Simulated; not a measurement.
# K2CoO6W, r2SCAN: a self-consistent calculation at fixed positions

Program: an electronic-structure code (development build), plane waves with its own PAW datasets. The cell is a slab in vacuum. It was generated, and needn't be a real material.

## Input

Lengths are in Å, energies in eV and positions fractional. Keys for the starting density, mixing and convergence are left out.

```yaml
crystal:
  lattice:
    - [10.14481, 0.0, 0.0]
    - [1.695795, 5.65222, 0.0]
    - [0.0, 0.0, 18.91659442]
  atoms:
    - { symbol: K, position: [0.52035, 0.948245, 0.52492034] }
    - { symbol: K, position: [0.813407, 0.296289, 0.46003995] }
    - { symbol: Co, position: [0.171288, 0.115559, 0.49080318], spin: 3.0 }
    - { symbol: O, position: [0.310039, 0.29791, 0.45606327] }
    - { symbol: O, position: [0.810323, 0.789203, 0.46544371] }
    - { symbol: O, position: [0.021042, 0.945019, 0.52168371] }
    - { symbol: O, position: [0.529806, 0.415223, 0.51035873] }
    - { symbol: O, position: [0.299449, 0.76753, 0.44934092] }
    - { symbol: O, position: [0.030222, 0.46209, 0.52940967] }
    - { symbol: W, position: [0.907176, 0.780602, 0.55065908], spin: -1.0 }
kpoints:
  mp_grid: { grid: [2, 3, 1], shift: [0.0, 0.0, 0.0] }
magnetization:
  spin_polarized: true
  magnetic_field: -43.96
scf:
  occupations: { method: fermi_dirac }
hamiltonian:
  pseudopotentials: { kind: paw }
  xc: r2scan
efield:
  axis: 3
  dipole_correction: true
basis:
  ecutwfc: 500
```

## Result

- Free energy: -22012.7333 eV per cell, -2201.2733 eV per atom (its zero depends on the PAW datasets)
- Energy extrapolated to zero smearing: -22012.6680 eV per cell
- Valence electrons: 85
- k-points at the start of the run: 4
- Spin: collinear
- Total spin moment of the cell: about -5.0 μB

Electrons near each atom are the smooth valence density's integral over a sphere (radii in Å: K 1.40, Co 1.39, O 0.95, W 1.40). The spheres may overlap, only waves up to 11 Å⁻¹ are summed, and the values aren't ionic charges. The spin moments are the program's own, from other spheres that don't overlap.

| Atom | Electrons | Spin moment, μB |
|---|---|---|
| K 1 | 7.80 | 0.01 |
| K 2 | 7.81 | 0.00 |
| Co 3 | 15.89 | -2.49 |
| O 4 | 5.28 | -1.09 |
| O 5 | 5.59 | -0.02 |
| O 6 | 5.72 | -0.02 |
| O 7 | 5.27 | -1.17 |
| O 8 | 5.24 | -1.20 |
| O 9 | 5.55 | -0.02 |
| W 10 | 12.82 | 0.28 |

Long-wave Fourier components of the smooth valence density, as its integral over the cell times exp(-iG·r), in electrons:

| h k l | d, Å | Re | Im |
|---|---|---|---|
| 0 0 1 | 18.917 | -82.1 | -0.11 |
| 1 0 0 | 9.717 | 17.3 | -5.30 |
| 0 0 2 | 9.458 | 73.8 | 0.43 |
| 1 0 1 | 8.643 | -19.8 | 8.55 |
| 1 0 -1 | 8.643 | -13.3 | 2.52 |
| 1 0 2 | 6.778 | 20.3 | -11.5 |
| 1 0 -2 | 6.778 | 8.60 | -0.74 |
| 0 0 3 | 6.306 | -61.8 | -0.98 |
| 0 1 0 | 5.652 | 13.3 | -0.40 |
| 1 1 0 | 5.641 | -7.82 | -2.96 |
| 0 1 1 | 5.416 | -17.3 | 1.92 |
| 0 1 -1 | 5.416 | -8.86 | 0.09 |
| 1 1 1 | 5.406 | 3.41 | 0.56 |
| 1 1 -1 | 5.406 | 11.6 | 6.36 |

This state isn't known to be the ground state.
